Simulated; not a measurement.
# Pd2YCl6Na, a composed functional: a self-consistent calculation at fixed positions

Program: an electronic-structure code (development build), plane waves with its own PAW datasets. The cell is a known structure type with other elements put in, at an estimated volume. It was generated, and needn't be a real material.

## Input

Lengths are in Å, energies in eV and positions fractional. Keys for the starting density, mixing and convergence are left out.

```yaml
crystal:
  lattice:
    - [0.0, 4.90335095, 4.90335095]
    - [4.90335095, 0.0, 4.90335095]
    - [4.90335095, 4.90335095, 0.0]
  atoms:
    - { symbol: Pd, position: [0.25, 0.25, 0.25] }
    - { symbol: Pd, position: [0.75, 0.75, 0.75] }
    - { symbol: "Y", position: [0.0, 0.0, 0.0] }
    - { symbol: Cl, position: [0.7561, 0.2439, 0.2439] }
    - { symbol: Cl, position: [0.2439, 0.7561, 0.2439] }
    - { symbol: Cl, position: [0.2439, 0.7561, 0.7561] }
    - { symbol: Cl, position: [0.7561, 0.2439, 0.7561] }
    - { symbol: Cl, position: [0.2439, 0.2439, 0.7561] }
    - { symbol: Cl, position: [0.7561, 0.7561, 0.2439] }
    - { symbol: Na, position: [0.5, 0.5, 0.5] }
kpoints:
  mp_grid: { grid: [3, 3, 3], shift: [0.0, 0.0, 0.0] }
magnetization:
  spin_polarized: false
scf:
  occupations: { method: fermi_dirac }
  lower_state_search: "off"
hamiltonian:
  pseudopotentials: { kind: paw }
  xc: { exchange: { b88: 0.67, slater: 0.33 }, correlation: pbesol }
basis:
  ecutwfc: 420
```

## Result

- Free energy: -25573.3314 eV per cell, -2557.3331 eV per atom (its zero depends on the PAW datasets)
- Energy extrapolated to zero smearing: -25573.0530 eV per cell
- Valence electrons: 98
- k-points at the start of the run: 4
- Spin: not polarised

Electrons near each atom are the smooth valence density's integral over a sphere (radii in Å: Pd 1.40, Y 1.40, Cl 1.28, Na 1.40). The spheres may overlap, only waves up to 11 Å⁻¹ are summed, and the values aren't ionic charges.

| Atom | Electrons |
|---|---|
| Pd 1 | 16.64 |
| Pd 2 | 16.64 |
| Y 3 | 9.48 |
| Cl 4 | 6.27 |
| Cl 5 | 6.27 |
| Cl 6 | 6.27 |
| Cl 7 | 6.27 |
| Cl 8 | 6.27 |
| Cl 9 | 6.27 |
| Na 10 | 8.63 |

Long-wave Fourier components of the smooth valence density, as its integral over the cell times exp(-iG·r), in electrons:

| h k l | d, Å | Re | Im |
|---|---|---|---|
| 0 0 1 | 5.662 | 1.85 | 0.00 |
| 0 1 0 | 5.662 | 1.85 | 0.00 |
| 1 0 0 | 5.662 | 1.85 | 0.00 |
| 1 1 1 | 5.662 | 1.85 | 0.00 |
| 0 1 1 | 4.903 | -3.31 | 0.00 |
| 1 0 1 | 4.903 | -3.31 | 0.00 |
| 1 1 0 | 4.903 | -3.31 | 0.00 |
| 0 1 -1 | 3.467 | 30.4 | 0.00 |
| 1 0 -1 | 3.467 | 30.4 | 0.00 |
| 1 1 2 | 3.467 | 30.4 | 0.00 |
| 1 2 1 | 3.467 | 30.4 | 0.00 |
| 1 -1 0 | 3.467 | 30.4 | 0.00 |
| 2 1 1 | 3.467 | 30.4 | 0.00 |
| 0 1 2 | 2.957 | -1.68 | 0.00 |

This state isn't known to be the ground state.
